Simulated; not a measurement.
# Y2Co2AlC, BLYP: a self-consistent calculation at fixed positions

Program: an electronic-structure code (development build), plane waves with its own PAW datasets. The cell is a known structure type with other elements put in, then strained and with its atoms displaced. It was generated, and needn't be a real material.

## Input

Lengths are in Å, energies in eV and positions fractional. Keys for the starting density, mixing and convergence are left out.

```yaml
crystal:
  lattice:
    - [-2.058345, 3.055805, 4.50782]
    - [4.151155, -0.018434, 0.028264]
    - [2.031399, 3.03738, -4.507826]
  atoms:
    - { symbol: "Y", position: [0.166236, 0.690465, 0.823703] }
    - { symbol: "Y", position: [0.804211, 0.301019, 0.192834] }
    - { symbol: Co, position: [0.280072, 0.957545, 0.300923] }
    - { symbol: Co, position: [0.706841, 0.023631, 0.697051] }
    - { symbol: Al, position: [0.492318, 0.514512, 0.495197] }
    - { symbol: C, position: [0.998025, 0.016397, 0.995036] }
kpoints:
  mp_grid: { grid: [4, 5, 4], shift: [0.5, 0.5, 0.0] }
magnetization:
  spin_polarized: false
scf:
  occupations: { method: fermi_dirac }
  lower_state_search: "off"
hamiltonian:
  pseudopotentials: { kind: paw }
  xc: blyp
basis:
  ecutwfc: 420
```

## Result

- Free energy: -18786.0061 eV per cell, -3131.0010 eV per atom (its zero depends on the PAW datasets)
- Energy extrapolated to zero smearing: -18785.9259 eV per cell
- Valence electrons: 63
- k-points at the start of the run: 40
- Spin: not polarised

Electrons near each atom are the smooth valence density's integral over a sphere (radii in Å: Y 1.40, Co 1.39, Al 1.40, C 1.06). The spheres may overlap, only waves up to 11 Å⁻¹ are summed, and the values aren't ionic charges.

| Atom | Electrons |
|---|---|
| Y 1 | 8.83 |
| Y 2 | 8.80 |
| Co 3 | 17.15 |
| Co 4 | 17.14 |
| Al 5 | 2.31 |
| C 6 | 3.94 |

Long-wave Fourier components of the smooth valence density, as its integral over the cell times exp(-iG·r), in electrons:

| h k l | d, Å | Re | Im |
|---|---|---|---|
| 1 0 0 | 5.053 | 1.44 | 0.29 |
| 0 0 1 | 5.053 | -1.75 | -0.35 |
| 1 0 -1 | 4.522 | 24.4 | -0.48 |
| 0 1 0 | 3.792 | 24.8 | 1.34 |
| 1 -1 -1 | 3.753 | 23.4 | -1.31 |
| 1 -1 0 | 3.445 | -20.0 | -0.13 |
| 0 1 1 | 3.416 | -11.6 | -0.16 |
| 1 0 1 | 3.046 | -8.01 | -0.44 |
| 0 1 -1 | 2.755 | -2.88 | -0.45 |
| 1 1 0 | 2.741 | 8.63 | 0.54 |
| 2 -1 -1 | 2.725 | -0.10 | 1.31 |
| 1 -1 -2 | 2.711 | 3.00 | 1.27 |
| 2 0 -1 | 2.702 | -9.94 | -2.35 |
| 1 0 -2 | 2.702 | -16.5 | -2.08 |

This state isn't known to be the ground state.
